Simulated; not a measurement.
# Nd2Ga4, a composed functional: a self-consistent calculation at fixed positions

Program: an electronic-structure code (development build), plane waves with its own PAW datasets. The cell is a known structure type with other elements put in, at an estimated volume. It was generated, and needn't be a real material.

## Input

Lengths are in Å, energies in eV and positions fractional. Keys for the starting density, mixing and convergence are left out.

```yaml
crystal:
  lattice:
    - [-2.14833655, 3.51866806, 4.1263404]
    - [4.2966721, 0.0, 0.0]
    - [2.14833655, 3.51866806, -4.1263404]
  atoms:
    - { symbol: Nd, position: [0.8116, 0.5616, 0.6884] }
    - { symbol: Nd, position: [0.1884, 0.4384, 0.3116] }
    - { symbol: Ga, position: [0.2117, 0.1608, 0.8901] }
    - { symbol: Ga, position: [0.6099, 0.1608, 0.2883] }
    - { symbol: Ga, position: [0.7883, 0.8392, 0.1099] }
    - { symbol: Ga, position: [0.3901, 0.8392, 0.7117] }
kpoints:
  mp_grid: { grid: [4, 5, 4], shift: [0.5, 0.5, 0.5] }
magnetization:
  spin_polarized: false
scf:
  occupations: { method: cold, width: 0.0543 }
  lower_state_search: standard
hamiltonian:
  pseudopotentials: { kind: paw }
  xc: { exchange: r2scan, correlation: pbe }
basis:
  ecutwfc: 500
```

## Result

- Free energy: -29844.9605 eV per cell, -4974.1601 eV per atom (its zero depends on the PAW datasets)
- Energy extrapolated to zero smearing: -29844.9587 eV per cell
- Valence electrons: 80
- k-points at the start of the run: 26
- Spin: not polarised

Electrons near each atom are the smooth valence density's integral over a sphere (radii in Å: Nd 1.40, Ga 1.40). The spheres may overlap, only waves up to 11 Å⁻¹ are summed, and the values aren't ionic charges.

| Atom | Electrons |
|---|---|
| Nd 1 | 11.61 |
| Nd 2 | 11.61 |
| Ga 3 | 12.17 |
| Ga 4 | 12.17 |
| Ga 5 | 12.17 |
| Ga 6 | 12.17 |

Long-wave Fourier components of the smooth valence density, as the integral over the cell of the density times exp(-iG·r), in electrons:

| h k l | d, Å | Re | Im |
|---|---|---|---|
| 0 0 1 | 5.355 | 4.06 | 0.00 |
| 1 0 0 | 5.355 | -4.06 | 0.00 |
| 1 0 -1 | 4.126 | -5.51 | 0.00 |
| 0 1 0 | 3.811 | 6.25 | 0.00 |
| 1 -1 -1 | 3.811 | 6.25 | 0.00 |
| 1 0 1 | 3.519 | 16.1 | 0.00 |
| 0 1 -1 | 2.741 | 17.8 | 0.00 |
| 1 1 0 | 2.741 | -17.8 | 0.00 |
| 1 -1 -2 | 2.741 | 17.8 | 0.00 |
| 2 -1 -1 | 2.741 | -17.8 | 0.00 |
| 0 0 2 | 2.677 | -20.0 | 0.00 |
| 2 0 0 | 2.677 | -20.0 | 0.00 |
| 0 1 2 | 2.585 | 23.9 | 0.00 |
| 1 1 1 | 2.585 | 23.9 | 0.00 |

This state isn't known to be the ground state. Spin polarisation was switched off, and a magnetic state may lie much lower.
